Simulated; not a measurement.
# URu3B2, a composed functional: a self-consistent calculation at fixed positions

Program: an electronic-structure code (development build), plane waves with its own PAW datasets. The cell matches entry 1510825 of the Crystallography Open Database, at 1.009 times its volume per atom.

## Input

Lengths are in Å, energies in eV and positions fractional. Keys for the starting density, mixing and convergence are left out.

```yaml
crystal:
  lattice:
    - [5.492279, 0.0, 0.0]
    - [-2.74614, 4.756458, 0.0]
    - [0.0, 0.0, 2.9688]
  atoms:
    - { symbol: U, position: [0.0, 0.0, 0.0] }
    - { symbol: Ru, position: [0.5, 0.0, 0.5] }
    - { symbol: Ru, position: [0.5, 0.5, 0.5] }
    - { symbol: Ru, position: [0.0, 0.5, 0.5] }
    - { symbol: B, position: [0.3333, 0.6667, 0.0] }
    - { symbol: B, position: [0.6666, 0.3333, 0.0] }
kpoints:
  mp_grid: { grid: [4, 4, 6], shift: [0.0, 0.0, 0.0] }
magnetization:
  spin_polarized: false
scf:
  occupations: { method: fermi_dirac, width: 0.0106 }
  lower_state_search: standard
hamiltonian:
  pseudopotentials: { kind: paw }
  xc: { exchange: r2scan, correlation: pbesol }
basis:
  ecutwfc: 500
```

## Result

- Free energy: -32126.8716 eV per cell, -5354.4786 eV per atom (its zero depends on the PAW datasets)
- Energy extrapolated to zero smearing: -32126.8703 eV per cell
- Valence electrons: 68
- k-points at the start of the run: 28
- Spin: not polarised

Electrons near each atom are the smooth valence density's integral over a sphere (radii in Å: U 1.40, Ru 1.40, B 1.15). The spheres may overlap, only waves up to 11 Å⁻¹ are summed, and the values aren't ionic charges.

| Atom | Electrons |
|---|---|
| U 1 | 11.00 |
| Ru 2 | 15.63 |
| Ru 3 | 15.63 |
| Ru 4 | 15.63 |
| B 5 | 3.27 |
| B 6 | 3.27 |

Long-wave Fourier components of the smooth valence density, as the integral over the cell of the density times exp(-iG·r), in electrons:

| h k l | d, Å | Re | Im |
|---|---|---|---|
| 0 1 0 | 4.756 | -5.79 | 0.00 |
| 1 -1 0 | 4.756 | -5.79 | 0.00 |
| 1 0 0 | 4.756 | -5.79 | 0.00 |
| 0 0 1 | 2.969 | -20.7 | 0.00 |
| 1 1 0 | 2.746 | -1.99 | 0.00 |
| 1 -2 0 | 2.746 | -1.99 | 0.00 |
| 2 -1 0 | 2.746 | -1.99 | 0.00 |
| 0 1 1 | 2.518 | 10.8 | 0.00 |
| 0 1 -1 | 2.518 | 10.8 | 0.00 |
| 1 0 1 | 2.518 | 10.8 | 0.00 |
| 1 0 -1 | 2.518 | 10.8 | 0.00 |
| 1 -1 1 | 2.518 | 10.8 | 0.00 |
| 1 -1 -1 | 2.518 | 10.8 | 0.00 |
| 0 2 0 | 2.378 | 24.8 | 0.00 |

This state isn't known to be the ground state.
